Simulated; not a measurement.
# S2Hg2O2, a composed functional: a self-consistent calculation at fixed positions

Program: an electronic-structure code (development build), plane waves with its own PAW datasets. The cell is a known structure type with other elements put in, at an estimated volume. It was generated, and needn't be a real material.

## Input

Lengths are in Å, energies in eV and positions fractional. Keys for the starting density, mixing and convergence are left out.

```yaml
crystal:
  lattice:
    - [3.490951, 0.0, 0.0]
    - [0.0, 3.490951, 0.0]
    - [0.0, 0.0, 8.010648]
  atoms:
    - { symbol: S, position: [0.25, 0.25, 0.649] }
    - { symbol: S, position: [0.75, 0.75, 0.351] }
    - { symbol: Hg, position: [0.25, 0.25, 0.206] }
    - { symbol: Hg, position: [0.75, 0.75, 0.794] }
    - { symbol: O, position: [0.75, 0.25, 0.0] }
    - { symbol: O, position: [0.25, 0.75, 0.0] }
kpoints:
  mp_grid: { grid: [5, 5, 3], shift: [0.5, 0.5, 0.5] }
magnetization:
  spin_polarized: false
scf:
  occupations: { method: fermi_dirac }
  lower_state_search: "off"
hamiltonian:
  pseudopotentials: { kind: paw }
  xc:
    exchange: { pbe: { weight: 1.0, kappa: 1.181, mu: 0.165 } }
    correlation: pbe
basis:
  ecutwfc: 420
```

## Result

- Free energy: -30360.4423 eV per cell, -5060.0737 eV per atom (its zero depends on the PAW datasets)
- Energy extrapolated to zero smearing: -30360.2938 eV per cell
- Valence electrons: 64
- k-points at the start of the run: 12
- Spin: not polarised

Electrons near each atom are the smooth valence density's integral over a sphere (radii in Å: S 1.32, Hg 1.40, O 0.95). The spheres may overlap, only waves up to 11 Å⁻¹ are summed, and the values aren't ionic charges.

| Atom | Electrons |
|---|---|
| S 1 | 5.03 |
| S 2 | 5.03 |
| Hg 3 | 18.48 |
| Hg 4 | 18.48 |
| O 5 | 5.36 |
| O 6 | 5.36 |

Long-wave Fourier components of the smooth valence density, as its integral over the cell times exp(-iG·r), in electrons:

| h k l | d, Å | Re | Im |
|---|---|---|---|
| 0 0 1 | 8.011 | 15.3 | 0.00 |
| 0 0 2 | 4.005 | -17.7 | 0.00 |
| 0 1 1 | 3.200 | -20.6 | 0.00 |
| 0 1 -1 | 3.200 | 20.6 | 0.00 |
| 1 0 1 | 3.200 | -20.6 | 0.00 |
| 1 0 -1 | 3.200 | 20.6 | 0.00 |
| 0 0 3 | 2.670 | -4.79 | 0.00 |
| 0 1 2 | 2.632 | -15.2 | 0.00 |
| 0 1 -2 | 2.632 | 15.2 | 0.00 |
| 1 0 2 | 2.632 | -15.2 | 0.00 |
| 1 0 -2 | 2.632 | 15.2 | 0.00 |
| 1 1 0 | 2.469 | -16.5 | 0.00 |
| 1 -1 0 | 2.469 | 16.5 | 0.00 |
| 1 1 1 | 2.359 | 3.55 | 0.00 |

This state isn't known to be the ground state.
